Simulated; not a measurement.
# Si4Ta4Ir4, r2SCAN: a self-consistent calculation at fixed positions

Program: an electronic-structure code (development build), plane waves with its own PAW datasets. The cell matches entry 7222613 of the Crystallography Open Database, at 1.047 times its volume per atom.

## Input

Lengths are in Å, energies in eV and positions fractional. Keys for the starting density, mixing and convergence are left out.

```yaml
crystal:
  lattice:
    - [6.480054, 0.0, 0.0]
    - [0.0, 3.845625, 0.0]
    - [0.0, 0.0, 7.380504]
  atoms:
    - { symbol: Si, position: [0.7327, 0.25, 0.3772] }
    - { symbol: Si, position: [0.7673, 0.75, 0.8772] }
    - { symbol: Si, position: [0.2327, 0.25, 0.1228] }
    - { symbol: Si, position: [0.2673, 0.75, 0.6228] }
    - { symbol: Ta, position: [0.97618, 0.25, 0.6721] }
    - { symbol: Ta, position: [0.52382, 0.75, 0.1721] }
    - { symbol: Ta, position: [0.47618, 0.25, 0.8279] }
    - { symbol: Ta, position: [0.02382, 0.75, 0.3279] }
    - { symbol: Ir, position: [0.35459, 0.25, 0.43558] }
    - { symbol: Ir, position: [0.14541, 0.75, 0.93558] }
    - { symbol: Ir, position: [0.85459, 0.25, 0.06442] }
    - { symbol: Ir, position: [0.64541, 0.75, 0.56442] }
kpoints:
  mp_grid: { grid: [3, 5, 3], shift: [0.0, 0.0, 0.0] }
magnetization:
  spin_polarized: false
scf:
  occupations: { method: fermi_dirac }
  lower_state_search: "off"
hamiltonian:
  pseudopotentials: { kind: paw }
  xc: r2scan
basis:
  ecutwfc: 500
```

## Result

- Free energy: -90138.7427 eV per cell, -7511.5619 eV per atom (its zero depends on the PAW datasets)
- Energy extrapolated to zero smearing: -90138.6921 eV per cell
- Valence electrons: 136
- k-points at the start of the run: 12
- Spin: not polarised

Electrons near each atom are the smooth valence density's integral over a sphere (radii in Å: Si 1.40, Ta 1.40, Ir 1.40). The spheres may overlap, only waves up to 11 Å⁻¹ are summed, and the values aren't ionic charges.

| Atom | Electrons |
|---|---|
| Si 1 | 4.10 |
| Si 2 | 4.10 |
| Si 3 | 4.10 |
| Si 4 | 4.10 |
| Ta 5 | 11.08 |
| Ta 6 | 11.08 |
| Ta 7 | 11.08 |
| Ta 8 | 11.08 |
| Ir 9 | 16.32 |
| Ir 10 | 16.32 |
| Ir 11 | 16.32 |
| Ir 12 | 16.32 |

Long-wave Fourier components of the smooth valence density, as its integral over the cell times exp(-iG·r), in electrons:

| h k l | d, Å | Re | Im |
|---|---|---|---|
| 1 0 1 | 4.870 | 13.4 | 0.00 |
| 1 0 -1 | 4.870 | 13.4 | 0.00 |
| 0 0 2 | 3.690 | 15.0 | 0.00 |
| 0 1 1 | 3.410 | 4.63 | 0.00 |
| 0 1 -1 | 3.410 | -4.63 | 0.00 |
| 2 0 0 | 3.240 | 11.1 | 0.00 |
| 1 0 2 | 3.207 | 22.7 | 0.00 |
| 1 0 -2 | 3.207 | -22.7 | 0.00 |
| 1 1 1 | 3.018 | 24.3 | 0.00 |
| 1 1 -1 | 3.018 | 24.3 | 0.00 |
| 1 -1 1 | 3.018 | -24.3 | 0.00 |
| 1 -1 -1 | 3.018 | -24.3 | 0.00 |
| 2 0 1 | 2.967 | 7.78 | 0.00 |
| 2 0 -1 | 2.967 | -7.78 | 0.00 |

This state isn't known to be the ground state.
